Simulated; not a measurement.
# Ga4Se8Sr2, r2SCAN: a self-consistent calculation at fixed positions

Program: an electronic-structure code (development build), plane waves with its own PAW datasets. The cell is a known structure type with other elements put in, at an estimated volume. It was generated, and needn't be a real material.

## Input

Lengths are in Å, energies in eV and positions fractional. Keys for the starting density, mixing and convergence are left out.

```yaml
crystal:
  lattice:
    - [3.16366, 5.454732, 0.0]
    - [3.16366, -5.454732, 0.0]
    - [0.0, 0.0, -10.921667]
  atoms:
    - { symbol: Ga, position: [0.2411, 0.7565, 0.0] }
    - { symbol: Ga, position: [0.7589, 0.2435, 0.0] }
    - { symbol: Ga, position: [0.7565, 0.2411, 0.5] }
    - { symbol: Ga, position: [0.2435, 0.7589, 0.5] }
    - { symbol: Se, position: [0.5, 0.0, 0.6739] }
    - { symbol: Se, position: [0.0, 0.5, 0.8261] }
    - { symbol: Se, position: [0.5, 0.0, 0.3261] }
    - { symbol: Se, position: [0.0, 0.5, 0.1739] }
    - { symbol: Se, position: [0.6637, 0.8171, 0.0] }
    - { symbol: Se, position: [0.3363, 0.1829, 0.0] }
    - { symbol: Se, position: [0.8171, 0.6637, 0.5] }
    - { symbol: Se, position: [0.1829, 0.3363, 0.5] }
    - { symbol: Sr, position: [0.5, 0.5, 0.75] }
    - { symbol: Sr, position: [0.5, 0.5, 0.25] }
kpoints:
  mp_grid: { grid: [4, 4, 2], shift: [0.0, 0.0, 0.0] }
magnetization:
  spin_polarized: false
scf:
  occupations: { method: fermi_dirac }
  lower_state_search: "off"
hamiltonian:
  pseudopotentials: { kind: paw }
  xc: r2scan
basis:
  ecutwfc: 500
```

## Result

- Free energy: -66113.4342 eV per cell, -4722.3882 eV per atom (its zero depends on the PAW datasets)
- Energy extrapolated to zero smearing: -66113.4342 eV per cell
- Valence electrons: 200
- k-points at the start of the run: 14
- Spin: not polarised

Electrons near each atom are the smooth valence density's integral over a sphere (radii in Å: Ga 1.40, Se 1.40, Sr 1.40). The spheres may overlap, only waves up to 11 Å⁻¹ are summed, and the values aren't ionic charges.

| Atom | Electrons |
|---|---|
| Ga 1 | 12.02 |
| Ga 2 | 12.02 |
| Ga 3 | 12.02 |
| Ga 4 | 12.02 |
| Se 5 | 15.03 |
| Se 6 | 15.03 |
| Se 7 | 15.03 |
| Se 8 | 15.03 |
| Se 9 | 15.04 |
| Se 10 | 15.04 |
| Se 11 | 15.04 |
| Se 12 | 15.04 |
| Sr 13 | 8.02 |
| Sr 14 | 8.02 |

Long-wave Fourier components of the smooth valence density, as the integral over the cell of the density times exp(-iG·r), in electrons:

| h k l | d, Å | Re | Im |
|---|---|---|---|
| 0 1 0 | 5.473 | -15.6 | 0.00 |
| 1 0 0 | 5.473 | -15.6 | 0.00 |
| 0 0 2 | 5.461 | 54.2 | 0.00 |
| 1 -1 0 | 5.455 | -54.3 | 0.00 |
| 0 1 1 | 4.893 | -0.19 | 0.00 |
| 0 1 -1 | 4.893 | -0.19 | 0.00 |
| 1 0 1 | 4.893 | 0.19 | 0.00 |
| 1 0 -1 | 4.893 | 0.19 | 0.00 |
| 0 1 2 | 3.866 | 11.0 | 0.00 |
| 0 1 -2 | 3.866 | 11.0 | 0.00 |
| 1 0 2 | 3.866 | 11.0 | 0.00 |
| 1 0 -2 | 3.866 | 11.0 | 0.00 |
| 1 -1 2 | 3.859 | 5.29 | 0.00 |
| 1 -1 -2 | 3.859 | 5.29 | 0.00 |

This state isn't known to be the ground state.
